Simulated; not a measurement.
# PdBr6Sc2, HSE06: a self-consistent calculation at fixed positions

Program: an electronic-structure code (development build), plane waves with its own PAW datasets. The cell is a known structure type with other elements put in, at an estimated volume. It was generated, and needn't be a real material.

## Input

Lengths are in Å, energies in eV and positions fractional. Keys for the starting density, mixing and convergence are left out.

```yaml
crystal:
  lattice:
    - [0.0, 5.01243, 5.01243]
    - [5.01243, 0.0, 5.01243]
    - [5.01243, 5.01243, 0.0]
  atoms:
    - { symbol: Pd, position: [0.0, 0.0, 0.0] }
    - { symbol: Br, position: [0.761, 0.239, 0.239] }
    - { symbol: Br, position: [0.239, 0.761, 0.239] }
    - { symbol: Br, position: [0.239, 0.761, 0.761] }
    - { symbol: Br, position: [0.761, 0.239, 0.761] }
    - { symbol: Br, position: [0.239, 0.239, 0.761] }
    - { symbol: Br, position: [0.761, 0.761, 0.239] }
    - { symbol: Sc, position: [0.25, 0.25, 0.25] }
    - { symbol: Sc, position: [0.75, 0.75, 0.75] }
kpoints:
  mp_grid: { grid: [2, 2, 2], shift: [0, 0, 0] }
magnetization:
  spin_polarized: false
scf:
  occupations: { method: methfessel_paxton, width: 0.1312 }
hamiltonian:
  pseudopotentials: { kind: paw }
  xc: hse06
basis:
  ecutwfc: 420
```

## Result

The hybrid ran on the mesh above. Its free energy and density were then corrected to a 3×3×3 mesh, by adding the change that a PBE run showed between the two meshes.

- Free energy: -27959.0061 eV per cell, -3106.5562 eV per atom (its zero depends on the PAW datasets)
- Valence electrons: 82
- k-points at the start of the run: 3
- Spin: not polarised

Electrons near each atom are the smooth valence density's integral over a sphere (radii in Å: Pd 1.40, Br 1.40, Sc 1.40). The spheres may overlap, only waves up to 11 Å⁻¹ are summed, and the values aren't ionic charges.

| Atom | Electrons |
|---|---|
| Pd 1 | 17.83 |
| Br 2 | 6.15 |
| Br 3 | 6.15 |
| Br 4 | 6.15 |
| Br 5 | 6.15 |
| Br 6 | 6.15 |
| Br 7 | 6.15 |
| Sc 8 | 8.98 |
| Sc 9 | 8.98 |

Long-wave Fourier components of the smooth valence density, as its integral over the cell times exp(-iG·r), in electrons:

| h k l | d, Å | Re | Im |
|---|---|---|---|
| 0 1 0 | 5.788 | 18.0 | 0.00 |
| 1 0 0 | 5.788 | 18.0 | 0.00 |
| 1 1 1 | 5.788 | 18.0 | 0.00 |
| 0 0 1 | 5.788 | 18.0 | 0.00 |
| 0 1 1 | 5.012 | 8.94 | 0.00 |
| 1 0 1 | 5.012 | 8.94 | 0.00 |
| 1 1 0 | 5.012 | 8.94 | 0.00 |
| 1 -1 0 | 3.544 | 19.5 | 0.00 |
| 0 1 -1 | 3.544 | 19.5 | 0.00 |
| 1 0 -1 | 3.544 | 19.5 | 0.00 |
| 1 2 1 | 3.544 | 19.5 | 0.00 |
| 2 1 1 | 3.544 | 19.5 | 0.00 |
| 1 1 2 | 3.544 | 19.5 | 0.00 |
| 0 2 1 | 3.023 | 11.3 | 0.00 |

This state isn't known to be the ground state.
